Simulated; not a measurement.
# SeCl, r2SCAN: a self-consistent calculation at fixed positions

Program: an electronic-structure code (development build), plane waves with its own PAW datasets. The system is an isolated atom, molecule or cluster in a periodic box.

## Input

Lengths are in Å, energies in eV and positions fractional. Keys for the starting density, mixing and convergence are left out.

```yaml
crystal:
  lattice:
    - [9.701654, 0.0, 0.0]
    - [0.0, 9.265164, 0.0]
    - [0.0, 0.0, 11.328782]
  atoms:
    - { symbol: Se, position: [0.545921828, 0.480412963, 0.405367808], spin: 1.0 }
    - { symbol: Cl, position: [0.454078172, 0.519587037, 0.594632192] }
kpoints:
  mp_grid: { grid: [1, 1, 1], shift: [0.0, 0.0, 0.0] }
magnetization:
  spin_polarized: true
scf:
  occupations: { method: fermi_dirac, width: 0.0889 }
hamiltonian:
  pseudopotentials: { kind: paw }
  xc: r2scan
basis:
  ecutwfc: 500
```

## Result

- Free energy: -6560.4002 eV per cell, -3280.2001 eV per atom (its zero depends on the PAW datasets)
- Energy extrapolated to zero smearing: -6560.3930 eV per cell
- Valence electrons: 23
- k-points at the start of the run: 1
- Spin: collinear
- Total spin moment of the cell: about 1.0 μB

Electrons near each atom are the smooth valence density's integral over a sphere (radii in Å: Se 1.40, Cl 1.28). The spheres may overlap, only waves up to 11 Å⁻¹ are summed, and the values aren't ionic charges. The spin moments are the program's own, from other spheres that don't overlap.

| Atom | Electrons | Spin moment, μB |
|---|---|---|
| Se 1 | 14.58 | 0.45 |
| Cl 2 | 6.06 | 0.07 |

Long-wave Fourier components of the smooth valence density, as its integral over the cell times exp(-iG·r), in electrons:

| h k l | d, Å | Re | Im |
|---|---|---|---|
| 0 0 1 | 11.329 | -18.4 | -4.83 |
| 1 0 0 | 9.702 | -20.9 | 2.43 |
| 0 1 0 | 9.265 | -21.5 | -1.05 |
| 1 0 1 | 7.369 | 19.9 | 2.53 |
| 1 0 -1 | 7.369 | 13.4 | -6.54 |
| 0 1 1 | 7.172 | 15.8 | 5.56 |
| 0 1 -1 | 7.172 | 18.6 | -3.81 |
| 1 1 0 | 6.700 | 20.4 | -1.39 |
| 1 -1 0 | 6.700 | 18.8 | -3.31 |
| 1 1 1 | 5.767 | -18.1 | -3.46 |
| 1 1 -1 | 5.767 | -14.5 | 5.74 |
| 1 -1 1 | 5.767 | -19.3 | -1.48 |
| 1 -1 -1 | 5.767 | -10.7 | 6.95 |
| 0 0 2 | 5.664 | 7.46 | 7.65 |

This state isn't known to be the ground state.
